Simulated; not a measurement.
# O2Sb4Ba4Mn4, a composed functional: a self-consistent calculation at fixed positions

Program: an electronic-structure code (development build), plane waves with its own PAW datasets. The cell is strained, with displaced atoms. It was generated, and needn't be a real material.

## Input

Lengths are in Å, energies in eV and positions fractional. Keys for the starting density, mixing and convergence are left out.

```yaml
crystal:
  lattice:
    - [4.612158, -0.006999, -0.053945]
    - [-2.31214, 4.008305, 0.068764]
    - [-0.229523, 0.20532, 19.382435]
  atoms:
    - { symbol: O, position: [0.333218, 0.633447, 0.747846] }
    - { symbol: O, position: [0.627642, 0.338379, 0.248002] }
    - { symbol: Sb, position: [0.324298, 0.644949, 0.38622] }
    - { symbol: Sb, position: [0.65032, 0.333104, 0.88911] }
    - { symbol: Sb, position: [0.330741, 0.694479, 0.116312] }
    - { symbol: Sb, position: [0.643597, 0.328502, 0.62023] }
    - { symbol: Ba, position: [0.006944, 0.011693, 0.248995] }
    - { symbol: Ba, position: [0.000223, 0.039509, 0.755243] }
    - { symbol: Ba, position: [0.004341, 0.996478, 0.994805] }
    - { symbol: Ba, position: [0.99475, 0.004213, 0.496187] }
    - { symbol: Mn, position: [0.322024, 0.650016, 0.65029] }
    - { symbol: Mn, position: [0.658665, 0.330657, 0.147756] }
    - { symbol: Mn, position: [0.324781, 0.675075, 0.84979] }
    - { symbol: Mn, position: [0.680301, 0.360515, 0.35077] }
kpoints:
  mp_grid: { grid: [5, 5, 1], shift: [0.0, 0.5, 0.0] }
magnetization:
  spin_polarized: false
scf:
  occupations: { method: fermi_dirac }
  lower_state_search: "off"
hamiltonian:
  pseudopotentials: { kind: paw }
  xc: { exchange: r2scan, correlation: pbesol }
basis:
  ecutwfc: 500
```

## Result

- Free energy: -66705.1470 eV per cell, -4764.6534 eV per atom (its zero depends on the PAW datasets)
- Energy extrapolated to zero smearing: -66704.8556 eV per cell
- Valence electrons: 172
- k-points at the start of the run: 13
- Spin: not polarised

Electrons near each atom are the smooth valence density's integral over a sphere (radii in Å: O 0.95, Sb 1.40, Ba 1.40, Mn 1.40). The spheres may overlap, only waves up to 11 Å⁻¹ are summed, and the values aren't ionic charges.

| Atom | Electrons |
|---|---|
| O 1 | 5.74 |
| O 2 | 5.71 |
| Sb 3 | 13.26 |
| Sb 4 | 13.26 |
| Sb 5 | 13.24 |
| Sb 6 | 13.22 |
| Ba 7 | 7.44 |
| Ba 8 | 7.47 |
| Ba 9 | 7.39 |
| Ba 10 | 7.37 |
| Mn 11 | 14.52 |
| Mn 12 | 14.43 |
| Mn 13 | 14.36 |
| Mn 14 | 14.37 |

Long-wave Fourier components of the smooth valence density, as its integral over the cell times exp(-iG·r), in electrons:

| h k l | d, Å | Re | Im |
|---|---|---|---|
| 0 0 1 | 19.375 | 0.91 | 0.34 |
| 0 0 2 | 9.688 | -22.2 | 0.84 |
| 0 0 3 | 6.458 | 0.64 | -0.83 |
| 0 0 4 | 4.844 | -52.8 | 4.44 |
| 0 1 0 | 4.004 | -32.7 | -1.84 |
| 1 -1 0 | 4.001 | -26.4 | -1.66 |
| 1 0 0 | 3.991 | -31.1 | -3.45 |
| 1 -1 -1 | 3.942 | 16.3 | -2.62 |
| 0 1 1 | 3.938 | -10.3 | 0.41 |
| 1 0 -1 | 3.917 | -18.8 | 0.47 |
| 0 1 -1 | 3.905 | 18.4 | 1.02 |
| 1 0 1 | 3.902 | 16.7 | 0.07 |
| 1 -1 1 | 3.894 | -22.3 | -2.82 |
| 0 0 5 | 3.875 | -0.71 | -0.11 |

This state isn't known to be the ground state.
